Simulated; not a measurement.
# NaBiCs2Cl6, a composed functional: a self-consistent calculation at fixed positions

Program: an electronic-structure code (development build), plane waves with its own PAW datasets. The cell matches entry 4002957 of the Crystallography Open Database, at 0.994 times its volume per atom.

## Input

Lengths are in Å, energies in eV and positions fractional. Keys for the starting density, mixing and convergence are left out.

```yaml
crystal:
  lattice:
    - [0.0, 5.410768, 5.410768]
    - [5.410768, 0.0, 5.410768]
    - [5.410768, 5.410768, 0.0]
  atoms:
    - { symbol: Na, position: [0.0, 0.0, 0.0] }
    - { symbol: Bi, position: [0.5, 0.5, 0.5] }
    - { symbol: Cs, position: [0.25, 0.25, 0.25] }
    - { symbol: Cs, position: [0.75, 0.75, 0.75] }
    - { symbol: Cl, position: [0.7477, 0.2523, 0.2523] }
    - { symbol: Cl, position: [0.2523, 0.7477, 0.2523] }
    - { symbol: Cl, position: [0.2523, 0.7477, 0.7477] }
    - { symbol: Cl, position: [0.7477, 0.2523, 0.7477] }
    - { symbol: Cl, position: [0.2523, 0.2523, 0.7477] }
    - { symbol: Cl, position: [0.7477, 0.7477, 0.2523] }
kpoints:
  mp_grid: { grid: [2, 2, 2], shift: [0, 0, 0] }
magnetization:
  spin_polarized: false
scf:
  occupations: { method: fermi_dirac, width: 0.0172 }
hamiltonian:
  pseudopotentials: { kind: paw }
  xc:
    exchange: pbe
    correlation: pbe
    exx: { coeff: 0.132, omega: 0.301 }
basis:
  ecutwfc: 420
```

## Result

The hybrid ran on the mesh above. Its free energy and density were then corrected to a 3×3×3 mesh, by adding the change that a PBE run showed between the two meshes.

- Free energy: -31727.0206 eV per cell, -3172.7021 eV per atom (its zero depends on the PAW datasets)
- Valence electrons: 84
- k-points at the start of the run: 3
- Spin: not polarised

Electrons near each atom are the smooth valence density's integral over a sphere (radii in Å: Na 1.40, Bi 1.40, Cs 1.40, Cl 1.28). The spheres may overlap, only waves up to 11 Å⁻¹ are summed, and the values aren't ionic charges.

| Atom | Electrons |
|---|---|
| Na 1 | 8.29 |
| Bi 2 | 12.57 |
| Cs 3 | 6.67 |
| Cs 4 | 6.67 |
| Cl 5 | 6.23 |
| Cl 6 | 6.23 |
| Cl 7 | 6.23 |
| Cl 8 | 6.23 |
| Cl 9 | 6.23 |
| Cl 10 | 6.23 |

Long-wave Fourier components of the smooth valence density, as its integral over the cell times exp(-iG·r), in electrons:

| h k l | d, Å | Re | Im |
|---|---|---|---|
| 0 0 1 | 6.248 | -4.79 | 0.00 |
| 0 1 0 | 6.248 | -4.79 | 0.00 |
| 1 0 0 | 6.248 | -4.79 | 0.00 |
| 1 1 1 | 6.248 | -4.79 | 0.00 |
| 0 1 1 | 5.411 | 18.9 | 0.00 |
| 1 0 1 | 5.411 | 18.9 | 0.00 |
| 1 1 0 | 5.411 | 18.9 | 0.00 |
| 0 1 -1 | 3.826 | 16.3 | 0.00 |
| 1 0 -1 | 3.826 | 16.3 | 0.00 |
| 1 1 2 | 3.826 | 16.3 | 0.00 |
| 1 2 1 | 3.826 | 16.3 | 0.00 |
| 1 -1 0 | 3.826 | 16.3 | 0.00 |
| 2 1 1 | 3.826 | 16.3 | 0.00 |
| 0 1 2 | 3.263 | -1.50 | 0.00 |

This state isn't known to be the ground state.
